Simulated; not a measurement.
# Tb2Si4Ag4B, PBE: a self-consistent calculation at fixed positions

Program: an electronic-structure code (development build), plane waves with its own PAW datasets. The cell is a crystal's, with a point defect. It was generated, and needn't be a real material.

## Input

Lengths are in Å, energies in eV and positions fractional. Keys for the starting density, mixing and convergence are left out.

```yaml
crystal:
  lattice:
    - [-2.055964, 2.068615, 5.369649]
    - [4.143895, 0.008463, 0.009053]
    - [0.016926, 8.284467, 0.002665]
  atoms:
    - { symbol: Tb, position: [0.044349, 0.029479, 0.976957] }
    - { symbol: Tb, position: [0.993724, 0.010664, 0.480806] }
    - { symbol: Si, position: [0.857396, 0.430115, 0.295814] }
    - { symbol: Si, position: [0.798028, 0.303923, 0.820752] }
    - { symbol: Si, position: [0.226281, 0.583744, 0.187096] }
    - { symbol: Si, position: [0.214862, 0.6314, 0.712467] }
    - { symbol: Ag, position: [0.522656, 0.282024, 0.618475] }
    - { symbol: Ag, position: [0.473475, 0.16697, 0.140854] }
    - { symbol: Ag, position: [0.549221, 0.821611, 0.850811] }
    - { symbol: Ag, position: [0.504953, 0.750662, 0.386341] }
    - { symbol: B, position: [0.510228, 0.677427, 0.11757] }
kpoints:
  mp_grid: { grid: [4, 5, 3], shift: [0.5, 0.5, 0.0] }
magnetization:
  spin_polarized: false
scf:
  occupations: { method: fermi_dirac }
  lower_state_search: "off"
hamiltonian:
  pseudopotentials: { kind: paw }
  xc: pbe
basis:
  ecutwfc: 420
```

## Result

- Free energy: -52934.1088 eV per cell, -4812.1917 eV per atom (its zero depends on the PAW datasets)
- Energy extrapolated to zero smearing: -52933.2905 eV per cell
- Valence electrons: 133
- k-points at the start of the run: 30
- Spin: not polarised

Electrons near each atom are the smooth valence density's integral over a sphere (radii in Å: Tb 1.40, Si 1.40, Ag 1.40, B 1.15). The spheres may overlap, only waves up to 11 Å⁻¹ are summed, and the values aren't ionic charges.

| Atom | Electrons |
|---|---|
| Tb 1 | 16.96 |
| Tb 2 | 16.92 |
| Si 3 | 3.71 |
| Si 4 | 4.08 |
| Si 5 | 4.77 |
| Si 6 | 3.52 |
| Ag 7 | 18.23 |
| Ag 8 | 18.63 |
| Ag 9 | 18.63 |
| Ag 10 | 18.27 |
| B 11 | 3.60 |

Long-wave Fourier components of the smooth valence density, as its integral over the cell times exp(-iG·r), in electrons:

| h k l | d, Å | Re | Im |
|---|---|---|---|
| 0 0 1 | 7.729 | -1.82 | -0.46 |
| 1 0 1 | 5.421 | -4.40 | -4.74 |
| 1 0 0 | 5.373 | -32.5 | 0.97 |
| 0 1 0 | 3.872 | 31.9 | -1.12 |
| 1 0 2 | 3.866 | 19.3 | 7.54 |
| 0 0 2 | 3.864 | 16.8 | 5.06 |
| 1 -1 0 | 3.861 | 16.0 | 4.28 |
| 1 0 -1 | 3.815 | 8.24 | -5.60 |
| 0 1 1 | 3.661 | 10.0 | -1.75 |
| 1 -1 1 | 3.644 | -6.35 | 0.44 |
| 0 1 -1 | 3.292 | 8.20 | -0.87 |
| 1 -1 -1 | 3.290 | -3.20 | -3.05 |
| 0 1 2 | 2.936 | -20.8 | 5.28 |
| 1 -1 2 | 2.924 | -19.3 | 5.93 |

This state isn't known to be the ground state.
